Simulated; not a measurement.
# PtK2Cl6, r2SCAN: a self-consistent calculation at fixed positions

Program: an electronic-structure code (development build), plane waves with its own PAW datasets. The cell is a known structure type with other elements put in, then strained and with its atoms displaced. It was generated, and needn't be a real material.

## Input

Lengths are in Å, energies in eV and positions fractional. Keys for the starting density, mixing and convergence are left out.

```yaml
crystal:
  lattice:
    - [0.004197, 5.108732, 5.128017]
    - [5.133468, -0.005311, 5.137525]
    - [5.127626, 5.112399, 0.00053]
  atoms:
    - { symbol: Pt, position: [0.002919, 0.994835, 0.008761] }
    - { symbol: K, position: [0.264159, 0.253436, 0.243555] }
    - { symbol: K, position: [0.763842, 0.762264, 0.737586] }
    - { symbol: Cl, position: [0.751439, 0.250922, 0.250768] }
    - { symbol: Cl, position: [0.238487, 0.751202, 0.22984] }
    - { symbol: Cl, position: [0.242215, 0.763391, 0.761231] }
    - { symbol: Cl, position: [0.744082, 0.2436, 0.768336] }
    - { symbol: Cl, position: [0.260536, 0.244639, 0.736561] }
    - { symbol: Cl, position: [0.778448, 0.736083, 0.235928] }
kpoints:
  mp_grid: { grid: [3, 3, 3], shift: [0.5, 0.0, 0.5] }
magnetization:
  spin_polarized: false
scf:
  occupations: { method: cold, width: 0.0429 }
  lower_state_search: "off"
hamiltonian:
  pseudopotentials: { kind: paw }
  xc: r2scan
basis:
  ecutwfc: 500
```

## Result

- Free energy: -22134.7778 eV per cell, -2459.4198 eV per atom (its zero depends on the PAW datasets)
- Energy extrapolated to zero smearing: -22134.7778 eV per cell
- Valence electrons: 78
- k-points at the start of the run: 14
- Spin: not polarised

Electrons near each atom are the smooth valence density's integral over a sphere (radii in Å: Pt 1.40, K 1.40, Cl 1.28). The spheres may overlap, only waves up to 11 Å⁻¹ are summed, and the values aren't ionic charges.

| Atom | Electrons |
|---|---|
| Pt 1 | 16.65 |
| K 2 | 7.77 |
| K 3 | 7.77 |
| Cl 4 | 6.12 |
| Cl 5 | 6.20 |
| Cl 6 | 6.14 |
| Cl 7 | 6.13 |
| Cl 8 | 6.10 |
| Cl 9 | 6.13 |

Long-wave Fourier components of the smooth valence density, as the integral over the cell of the density times exp(-iG·r), in electrons:

| h k l | d, Å | Re | Im |
|---|---|---|---|
| 0 1 0 | 5.925 | 16.3 | 0.37 |
| 1 1 1 | 5.917 | 17.5 | -0.53 |
| 0 0 1 | 5.917 | 17.0 | -0.82 |
| 1 0 0 | 5.911 | 16.6 | -0.32 |
| 1 1 0 | 5.133 | 11.9 | 3.34 |
| 0 1 1 | 5.128 | 11.7 | 2.32 |
| 1 0 1 | 5.113 | 11.8 | -1.95 |
| 1 2 1 | 3.631 | 15.0 | -0.60 |
| 0 1 -1 | 3.626 | 15.0 | -0.10 |
| 1 0 -1 | 3.624 | 15.1 | 0.49 |
| 1 -1 0 | 3.622 | 14.9 | -3.55 |
| 1 1 2 | 3.620 | 15.3 | -0.29 |
| 2 1 1 | 3.619 | 15.1 | -3.33 |
| 1 2 0 | 3.097 | 11.0 | 0.61 |

This state isn't known to be the ground state.
